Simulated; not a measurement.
# N4C4Na4S4, r2SCAN: a self-consistent calculation at fixed positions

Program: an electronic-structure code (development build), plane waves with its own PAW datasets. The cell is strained, with displaced atoms. It was generated, and needn't be a real material.

## Input

Lengths are in Å, energies in eV and positions fractional. Keys for the starting density, mixing and convergence are left out.

```yaml
crystal:
  lattice:
    - [4.240254, 0.043292, -0.040804]
    - [0.060094, 5.692185, 0.090344]
    - [-0.134253, 0.214141, 13.568148]
  atoms:
    - { symbol: "N", position: [0.257309, 0.689456, 0.05814] }
    - { symbol: "N", position: [0.264259, 0.790444, 0.560902] }
    - { symbol: "N", position: [0.721163, 0.283598, 0.932966] }
    - { symbol: "N", position: [0.729916, 0.232441, 0.429672] }
    - { symbol: C, position: [0.296581, 0.876658, 0.110975] }
    - { symbol: C, position: [0.276559, 0.599675, 0.610364] }
    - { symbol: C, position: [0.699769, 0.11506, 0.887033] }
    - { symbol: C, position: [0.747677, 0.381866, 0.375312] }
    - { symbol: Na, position: [0.21796, 0.93655, 0.396456] }
    - { symbol: Na, position: [0.232827, 0.559242, 0.889995] }
    - { symbol: Na, position: [0.747535, 0.060864, 0.620772] }
    - { symbol: Na, position: [0.750499, 0.423373, 0.105633] }
    - { symbol: S, position: [0.252921, 0.116449, 0.189459] }
    - { symbol: S, position: [0.250898, 0.373467, 0.692637] }
    - { symbol: S, position: [0.765939, 0.878357, 0.808405] }
    - { symbol: S, position: [0.70286, 0.604843, 0.310638] }
kpoints:
  mp_grid: { grid: [4, 3, 2], shift: [0.5, 0.5, 0.0] }
magnetization:
  spin_polarized: false
scf:
  occupations: { method: fermi_dirac }
  lower_state_search: "off"
hamiltonian:
  pseudopotentials: { kind: paw }
  xc: r2scan
basis:
  ecutwfc: 500
```

## Result

- Free energy: -12127.9999 eV per cell, -758.0000 eV per atom (its zero depends on the PAW datasets)
- Energy extrapolated to zero smearing: -12127.9999 eV per cell
- Valence electrons: 96
- k-points at the start of the run: 12
- Spin: not polarised

Electrons near each atom are the smooth valence density's integral over a sphere (radii in Å: N 1.02, C 1.06, Na 1.40, S 1.32). The spheres may overlap, only waves up to 11 Å⁻¹ are summed, and the values aren't ionic charges.

| Atom | Electrons |
|---|---|
| N 1 | 4.99 |
| N 2 | 5.12 |
| N 3 | 5.34 |
| N 4 | 5.49 |
| C 5 | 4.15 |
| C 6 | 4.44 |
| C 7 | 4.69 |
| C 8 | 5.29 |
| Na 9 | 8.21 |
| Na 10 | 8.22 |
| Na 11 | 8.20 |
| Na 12 | 8.21 |
| S 13 | 5.42 |
| S 14 | 5.58 |
| S 15 | 5.46 |
| S 16 | 5.91 |

Long-wave Fourier components of the smooth valence density, as the integral over the cell of the density times exp(-iG·r), in electrons:

| h k l | d, Å | Re | Im |
|---|---|---|---|
| 0 0 1 | 13.561 | 0.58 | 0.72 |
| 0 0 2 | 6.780 | 5.84 | 0.73 |
| 0 1 0 | 5.689 | -1.17 | -1.51 |
| 0 1 1 | 5.307 | -14.3 | 0.43 |
| 0 1 -1 | 5.187 | -13.4 | -1.83 |
| 0 0 3 | 4.520 | 1.90 | -1.55 |
| 0 1 2 | 4.428 | -0.92 | 0.42 |
| 0 1 -2 | 4.291 | -1.12 | 2.19 |
| 1 0 0 | 4.239 | -2.81 | 0.13 |
| 1 0 -1 | 4.069 | -1.02 | 0.04 |
| 1 0 1 | 4.023 | -0.65 | 0.97 |
| 1 0 -2 | 3.627 | 2.17 | -3.72 |
| 0 1 3 | 3.596 | -3.00 | -2.11 |
| 1 0 2 | 3.562 | -2.71 | -0.57 |

This state isn't known to be the ground state.
